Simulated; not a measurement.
# Ru2Ge2Nd, PBE: a self-consistent calculation at fixed positions

Program: an electronic-structure code (development build), plane waves with its own PAW datasets. The cell matches entry 1540157 of the Crystallography Open Database, at 1.031 times its volume per atom.

## Input

Lengths are in Å, energies in eV and positions fractional. Keys for the starting density, mixing and convergence are left out.

```yaml
crystal:
  lattice:
    - [0.0, 4.308224, 0.0]
    - [4.308224, 0.0, 0.0]
    - [2.154112, 2.154112, -5.009422]
  atoms:
    - { symbol: Ru, position: [0.75, 0.25, 0.5] }
    - { symbol: Ru, position: [0.25, 0.75, 0.5] }
    - { symbol: Ge, position: [0.38, 0.38, 0.24] }
    - { symbol: Ge, position: [0.62, 0.62, 0.76] }
    - { symbol: Nd, position: [0.0, 0.0, 0.0] }
kpoints:
  mp_grid: { grid: [5, 5, 4], shift: [0.0, 0.0, 0.0] }
magnetization:
  spin_polarized: false
scf:
  occupations: { method: fermi_dirac }
  lower_state_search: "off"
hamiltonian:
  pseudopotentials: { kind: paw }
  xc: pbe
basis:
  ecutwfc: 420
```

## Result

- Free energy: -27679.7146 eV per cell, -5535.9429 eV per atom (its zero depends on the PAW datasets)
- Energy extrapolated to zero smearing: -27679.4157 eV per cell
- Valence electrons: 74
- k-points at the start of the run: 33
- Spin: not polarised

Electrons near each atom are the smooth valence density's integral over a sphere (radii in Å: Ru 1.40, Ge 1.40, Nd 1.40). The spheres may overlap, only waves up to 11 Å⁻¹ are summed, and the values aren't ionic charges.

| Atom | Electrons |
|---|---|
| Ru 1 | 15.22 |
| Ru 2 | 15.22 |
| Ge 3 | 13.36 |
| Ge 4 | 13.36 |
| Nd 5 | 11.46 |

Long-wave Fourier components of the smooth valence density, as its integral over the cell times exp(-iG·r), in electrons:

| h k l | d, Å | Re | Im |
|---|---|---|---|
| 0 0 1 | 5.009 | -14.7 | 0.00 |
| 0 1 0 | 3.958 | -7.43 | 0.00 |
| 0 1 1 | 3.958 | -7.43 | 0.00 |
| 1 0 0 | 3.958 | -7.43 | 0.00 |
| 1 0 1 | 3.958 | -7.43 | 0.00 |
| 1 1 1 | 3.046 | 6.53 | 0.00 |
| 1 -1 0 | 3.046 | 6.54 | 0.00 |
| 0 1 2 | 2.639 | 16.8 | 0.00 |
| 0 1 -1 | 2.639 | 16.8 | 0.00 |
| 1 0 2 | 2.639 | 16.8 | 0.00 |
| 1 0 -1 | 2.639 | 16.8 | 0.00 |
| 1 1 0 | 2.603 | 23.1 | 0.00 |
| 1 1 2 | 2.603 | 23.1 | 0.00 |
| 1 -1 1 | 2.603 | 23.1 | 0.00 |

This state isn't known to be the ground state.
